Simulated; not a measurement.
# VPbO3, PBE: a self-consistent calculation at fixed positions

Program: an electronic-structure code (development build), plane waves with its own PAW datasets. The cell is strained, with displaced atoms. It was generated, and needn't be a real material.

## Input

Lengths are in Å, energies in eV and positions fractional. Keys for the starting density, mixing and convergence are left out.

```yaml
crystal:
  lattice:
    - [3.71983, 9.8e-05, -0.000644]
    - [9.8e-05, 3.718326, 0.003059]
    - [-0.000791, 0.003759, 4.570764]
  atoms:
    - { symbol: V, position: [0.005569, 0.983564, 0.983465] }
    - { symbol: Pb, position: [0.483894, 0.515531, 0.563287] }
    - { symbol: O, position: [0.495359, 0.000148, 0.866529] }
    - { symbol: O, position: [0.02172, 0.525847, 0.871601] }
    - { symbol: O, position: [0.018219, 0.005914, 0.346142] }
kpoints:
  mp_grid: { grid: [5, 5, 4], shift: [0.5, 0.0, 0.5] }
magnetization:
  spin_polarized: false
scf:
  occupations: { method: fermi_dirac }
  lower_state_search: "off"
hamiltonian:
  pseudopotentials: { kind: paw }
  xc: pbe
basis:
  ecutwfc: 420
```

## Result

- Free energy: -16522.4106 eV per cell, -3304.4821 eV per atom (its zero depends on the PAW datasets)
- Energy extrapolated to zero smearing: -16522.3526 eV per cell
- Valence electrons: 45
- k-points at the start of the run: 50
- Spin: not polarised

Electrons near each atom are the smooth valence density's integral over a sphere (radii in Å: V 1.40, Pb 1.40, O 0.95). The spheres may overlap, only waves up to 11 Å⁻¹ are summed, and the values aren't ionic charges.

| Atom | Electrons |
|---|---|
| V 1 | 13.96 |
| Pb 2 | 12.03 |
| O 3 | 5.77 |
| O 4 | 5.79 |
| O 5 | 5.72 |

Long-wave Fourier components of the smooth valence density, as the integral over the cell of the density times exp(-iG·r), in electrons:

| h k l | d, Å | Re | Im |
|---|---|---|---|
| 0 0 1 | 4.571 | 5.05 | 8.39 |
| 1 0 0 | 3.720 | 5.27 | -2.62 |
| 0 1 0 | 3.718 | 5.38 | 2.47 |
| 0 1 1 | 2.887 | 11.0 | -4.61 |
| 1 0 -1 | 2.886 | 11.8 | 5.76 |
| 1 0 1 | 2.885 | 12.6 | -5.47 |
| 0 1 -1 | 2.882 | 13.0 | 6.14 |
| 1 1 0 | 2.630 | 9.89 | 1.02 |
| 1 -1 0 | 2.630 | 9.56 | -0.35 |
| 0 0 2 | 2.285 | 8.46 | 8.11 |
| 1 -1 -1 | 2.281 | -4.85 | 3.68 |
| 1 1 1 | 2.280 | -6.34 | -3.94 |
| 1 1 -1 | 2.279 | -3.95 | 6.76 |
| 1 -1 1 | 2.278 | -5.60 | -7.39 |

This state isn't known to be the ground state.
